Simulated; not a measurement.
# KBr, PBE with spin-orbit coupling: a self-consistent calculation at fixed positions

Program: an electronic-structure code (development build), plane waves with its own PAW datasets. The cell is a crystal's, with a point defect. It was generated, and needn't be a real material.

## Input

Lengths are in Å, energies in eV and positions fractional. Keys for the starting density, mixing and convergence are left out.

```yaml
crystal:
  lattice:
    - [4.162012, 0.034795, -0.031258]
    - [0.034795, 4.191008, -0.030198]
    - [-0.031258, -0.030198, 4.11917]
  atoms:
    - { symbol: K, position: [0.048191, 0.011341, 0.960499] }
    - { symbol: Br, position: [0.560767, 0.483428, 0.420481] }
kpoints:
  mp_grid: { grid: [4, 4, 5], shift: [0.0, 0.5, 0.0] }
magnetization:
  noncollinear: true
  spin_orbit: true
scf:
  occupations: { method: fermi_dirac, width: 0.0115 }
hamiltonian:
  pseudopotentials: { kind: paw_fr }
  xc: pbe
basis:
  ecutwfc: 420
```

## Result

- Free energy: -4324.7110 eV per cell, -2162.3555 eV per atom (its zero depends on the PAW datasets)
- Energy extrapolated to zero smearing: -4324.7110 eV per cell
- Valence electrons: 16
- k-points at the start of the run: 40
- Spin: spinor wavefunctions, with every site's spin moment under 0.01 μB

Electrons near each atom are the smooth valence density's integral over a sphere (radii in Å: K 1.40, Br 1.40). The spheres may overlap, only waves up to 11 Å⁻¹ are summed, and the values aren't ionic charges.

| Atom | Electrons |
|---|---|
| K 1 | 7.79 |
| Br 2 | 6.07 |

Long-wave Fourier components of the smooth valence density, as its integral over the cell times exp(-iG·r), in electrons:

| h k l | d, Å | Re | Im |
|---|---|---|---|
| 0 1 0 | 4.190 | 1.76 | -0.94 |
| 1 0 0 | 4.161 | 1.80 | -0.18 |
| 0 0 1 | 4.119 | 2.14 | -0.64 |
| 1 1 0 | 2.977 | 7.40 | -2.61 |
| 0 1 -1 | 2.959 | 7.32 | -2.64 |
| 1 0 -1 | 2.949 | 6.01 | -4.75 |
| 1 -1 0 | 2.929 | 7.23 | -2.41 |
| 0 1 1 | 2.916 | 7.08 | 2.41 |
| 1 0 1 | 2.906 | 7.58 | 0.05 |
| 1 1 -1 | 2.437 | 2.10 | -1.19 |
| 1 1 1 | 2.389 | 2.39 | -0.84 |
| 1 -1 -1 | 2.387 | 2.64 | -0.52 |
| 1 -1 1 | 2.386 | 2.38 | 0.04 |
| 0 2 0 | 2.095 | 4.07 | -0.26 |

This state isn't known to be the ground state.
